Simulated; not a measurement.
# ClLuO4Tl2, r2SCAN: a self-consistent calculation at fixed positions

Program: an electronic-structure code (development build), plane waves with its own PAW datasets. The cell is a known structure type with other elements put in, at an estimated volume. It was generated, and needn't be a real material.

## Input

Lengths are in Å, energies in eV and positions fractional. Keys for the starting density, mixing and convergence are left out.

```yaml
crystal:
  lattice:
    - [3.835203, 0.0, 0.0]
    - [0.0, 3.835203, 0.0]
    - [0.0, 0.0, 8.883804]
  atoms:
    - { symbol: Cl, position: [0.0, 0.0, 0.5] }
    - { symbol: Lu, position: [0.0, 0.0, 0.0] }
    - { symbol: O, position: [0.5, 0.0, 0.848] }
    - { symbol: O, position: [0.0, 0.5, 0.848] }
    - { symbol: O, position: [0.5, 0.0, 0.152] }
    - { symbol: O, position: [0.0, 0.5, 0.152] }
    - { symbol: Tl, position: [0.5, 0.5, 0.7193] }
    - { symbol: Tl, position: [0.5, 0.5, 0.2807] }
kpoints:
  mp_grid: { grid: [5, 5, 2], shift: [0.0, 0.0, 0.5] }
magnetization:
  spin_polarized: false
scf:
  occupations: { method: fermi_dirac }
  lower_state_search: "off"
hamiltonian:
  pseudopotentials: { kind: paw }
  xc: r2scan
basis:
  ecutwfc: 500
```

## Result

- Free energy: -41020.3380 eV per cell, -5127.5423 eV per atom (its zero depends on the PAW datasets)
- Energy extrapolated to zero smearing: -41020.2948 eV per cell
- Valence electrons: 82
- k-points at the start of the run: 6
- Spin: not polarised

Electrons near each atom are the smooth valence density's integral over a sphere (radii in Å: Cl 1.28, Lu 1.40, O 0.95, Tl 1.40). The spheres may overlap, only waves up to 11 Å⁻¹ are summed, and the values aren't ionic charges.

| Atom | Electrons |
|---|---|
| Cl 1 | 6.12 |
| Lu 2 | 22.90 |
| O 3 | 5.65 |
| O 4 | 5.65 |
| O 5 | 5.65 |
| O 6 | 5.65 |
| Tl 7 | 11.20 |
| Tl 8 | 11.20 |

Long-wave Fourier components of the smooth valence density, as its integral over the cell times exp(-iG·r), in electrons:

| h k l | d, Å | Re | Im |
|---|---|---|---|
| 0 0 1 | 8.884 | 26.1 | 0.00 |
| 0 0 2 | 4.442 | 1.05 | 0.00 |
| 0 1 0 | 3.835 | 7.13 | 0.00 |
| 1 0 0 | 3.835 | 7.13 | 0.00 |
| 0 1 1 | 3.521 | 17.5 | 0.00 |
| 0 1 -1 | 3.521 | 17.5 | 0.00 |
| 1 0 1 | 3.521 | 17.5 | 0.00 |
| 1 0 -1 | 3.521 | 17.5 | 0.00 |
| 0 0 3 | 2.961 | 3.82 | 0.00 |
| 0 1 2 | 2.903 | 32.5 | 0.00 |
| 0 1 -2 | 2.903 | 32.5 | 0.00 |
| 1 0 2 | 2.903 | 32.5 | 0.00 |
| 1 0 -2 | 2.903 | 32.5 | 0.00 |
| 1 1 0 | 2.712 | 14.6 | 0.00 |

This state isn't known to be the ground state.
